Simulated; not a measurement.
# SmAl6Cr6, r2SCAN: a self-consistent calculation at fixed positions

Program: an electronic-structure code (development build), plane waves with its own PAW datasets. The cell is a known structure type with other elements put in, then strained and with its atoms displaced. It was generated, and needn't be a real material.

## Input

Lengths are in Å, energies in eV and positions fractional. Keys for the starting density, mixing and convergence are left out.

```yaml
crystal:
  lattice:
    - [2.503817, 4.515422, 0.036104]
    - [-2.590154, 4.565268, 0.052273]
    - [-0.025944, 0.081873, 8.326886]
  atoms:
    - { symbol: Sm, position: [0.997868, 0.007932, 0.003751] }
    - { symbol: Al, position: [0.331865, 0.317833, 0.507944] }
    - { symbol: Al, position: [0.672028, 0.659904, 0.495821] }
    - { symbol: Al, position: [0.355753, 0.320297, 0.000809] }
    - { symbol: Al, position: [0.655169, 0.678115, 0.996294] }
    - { symbol: Al, position: [0.006846, 0.984387, 0.345572] }
    - { symbol: Al, position: [0.991086, 0.01263, 0.662466] }
    - { symbol: Cr, position: [0.500262, 0.498251, 0.262521] }
    - { symbol: Cr, position: [0.496782, 0.991103, 0.258606] }
    - { symbol: Cr, position: [0.006537, 0.499594, 0.253699] }
    - { symbol: Cr, position: [0.005495, 0.502968, 0.741224] }
    - { symbol: Cr, position: [0.493386, 0.015862, 0.738104] }
    - { symbol: Cr, position: [0.498532, 0.496049, 0.741178] }
kpoints:
  mp_grid: { grid: [4, 4, 2], shift: [0.5, 0.0, 0.5] }
magnetization:
  spin_polarized: false
scf:
  occupations: { method: fermi_dirac, width: 0.0162 }
  lower_state_search: standard
hamiltonian:
  pseudopotentials: { kind: paw }
  xc: r2scan
basis:
  ecutwfc: 500
```

## Result

- Free energy: -31789.2244 eV per cell, -2445.3250 eV per atom (its zero depends on the PAW datasets)
- Valence electrons: 118
- Spin: not polarised

Electrons near each atom are the smooth valence density's integral over a sphere (radii in Å: Sm 1.40, Al 1.40, Cr 1.40). The spheres may overlap, only waves up to 11 Å⁻¹ are summed, and the values aren't ionic charges.

| Atom | Electrons |
|---|---|
| Sm 1 | 13.86 |
| Al 2 | 2.58 |
| Al 3 | 2.51 |
| Al 4 | 2.45 |
| Al 5 | 2.41 |
| Al 6 | 2.26 |
| Al 7 | 2.30 |
| Cr 8 | 13.64 |
| Cr 9 | 13.69 |
| Cr 10 | 13.66 |
| Cr 11 | 13.70 |
| Cr 12 | 13.74 |
| Cr 13 | 13.67 |

Long-wave Fourier components of the smooth valence density, as its integral over the cell times exp(-iG·r), in electrons:

| h k l | d, Å | Re | Im |
|---|---|---|---|
| 0 0 1 | 8.326 | 7.39 | -0.18 |
| 1 1 0 | 4.539 | -11.4 | 0.94 |
| 0 1 0 | 4.479 | -11.2 | -1.41 |
| 1 0 0 | 4.406 | -11.6 | -1.43 |
| 0 0 2 | 4.163 | -51.7 | -1.16 |
| 1 1 1 | 4.018 | 8.83 | -0.62 |
| 0 1 1 | 3.969 | 12.6 | -0.72 |
| 1 1 -1 | 3.953 | 12.5 | -0.16 |
| 0 1 -1 | 3.920 | 8.77 | -0.14 |
| 1 0 1 | 3.901 | 11.6 | 0.00 |
| 1 0 -1 | 3.887 | 11.1 | 0.51 |
| 1 1 2 | 3.098 | 26.4 | -0.39 |
| 0 1 2 | 3.072 | 25.8 | -0.50 |
| 1 1 -2 | 3.039 | 25.6 | -2.53 |

This state isn't known to be the ground state.
